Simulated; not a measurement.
# Si2CaTi2, HSE06: a self-consistent calculation at fixed positions

Program: an electronic-structure code (development build), plane waves with its own PAW datasets. The cell is a known structure type with other elements put in, at an estimated volume. It was generated, and needn't be a real material.

## Input

Lengths are in Å, energies in eV and positions fractional. Keys for the starting density, mixing and convergence are left out.

```yaml
crystal:
  lattice:
    - [0.0, 4.049776, 0.0]
    - [4.049776, 0.0, 0.0]
    - [2.024888, 2.024888, -5.0121]
  atoms:
    - { symbol: Si, position: [0.384, 0.384, 0.232] }
    - { symbol: Si, position: [0.616, 0.616, 0.768] }
    - { symbol: Ca, position: [0.0, 0.0, 0.0] }
    - { symbol: Ti, position: [0.75, 0.25, 0.5], spin: 1.0 }
    - { symbol: Ti, position: [0.25, 0.75, 0.5], spin: 1.0 }
kpoints:
  mp_grid: { grid: [3, 3, 2], shift: [0, 0, 0] }
magnetization:
  spin_polarized: true
scf:
  occupations: { method: fermi_dirac }
hamiltonian:
  pseudopotentials: { kind: paw }
  xc: hse06
basis:
  ecutwfc: 420
```

## Result

The hybrid ran on the mesh above. Its free energy and density were then corrected to a 5×5×4 mesh, by adding the change that a PBE run showed between the two meshes.

- Free energy: -8089.6712 eV per cell, -1617.9342 eV per atom (its zero depends on the PAW datasets)
- Valence electrons: 42
- k-points at the start of the run: 8
- Spin: collinear, with every site's spin moment under 0.01 μB

Electrons near each atom are the smooth valence density's integral over a sphere (radii in Å: Si 1.40, Ca 1.40, Ti 1.40). The spheres may overlap, only waves up to 11 Å⁻¹ are summed, and the values aren't ionic charges.

| Atom | Electrons |
|---|---|
| Si 1 | 3.96 |
| Si 2 | 3.96 |
| Ca 3 | 8.60 |
| Ti 4 | 11.26 |
| Ti 5 | 11.26 |

Long-wave Fourier components of the smooth valence density, as its integral over the cell times exp(-iG·r), in electrons:

| h k l | d, Å | Re | Im |
|---|---|---|---|
| 0 0 1 | 5.012 | -11.4 | 0.00 |
| 0 1 0 | 3.755 | 3.92 | 0.00 |
| 0 1 1 | 3.755 | 3.92 | 0.00 |
| 1 0 0 | 3.755 | 3.92 | 0.00 |
| 1 0 1 | 3.755 | 3.92 | 0.00 |
| 1 1 1 | 2.864 | -6.45 | 0.00 |
| 1 -1 0 | 2.864 | -6.44 | 0.00 |
| 0 1 2 | 2.577 | 5.73 | 0.00 |
| 0 1 -1 | 2.577 | 5.73 | 0.00 |
| 1 0 2 | 2.577 | 5.73 | 0.00 |
| 1 0 -1 | 2.577 | 5.73 | 0.00 |
| 0 0 2 | 2.506 | 15.8 | 0.00 |
| 1 1 0 | 2.486 | 17.0 | 0.00 |
| 1 1 2 | 2.486 | 17.0 | 0.00 |

This state isn't known to be the ground state.
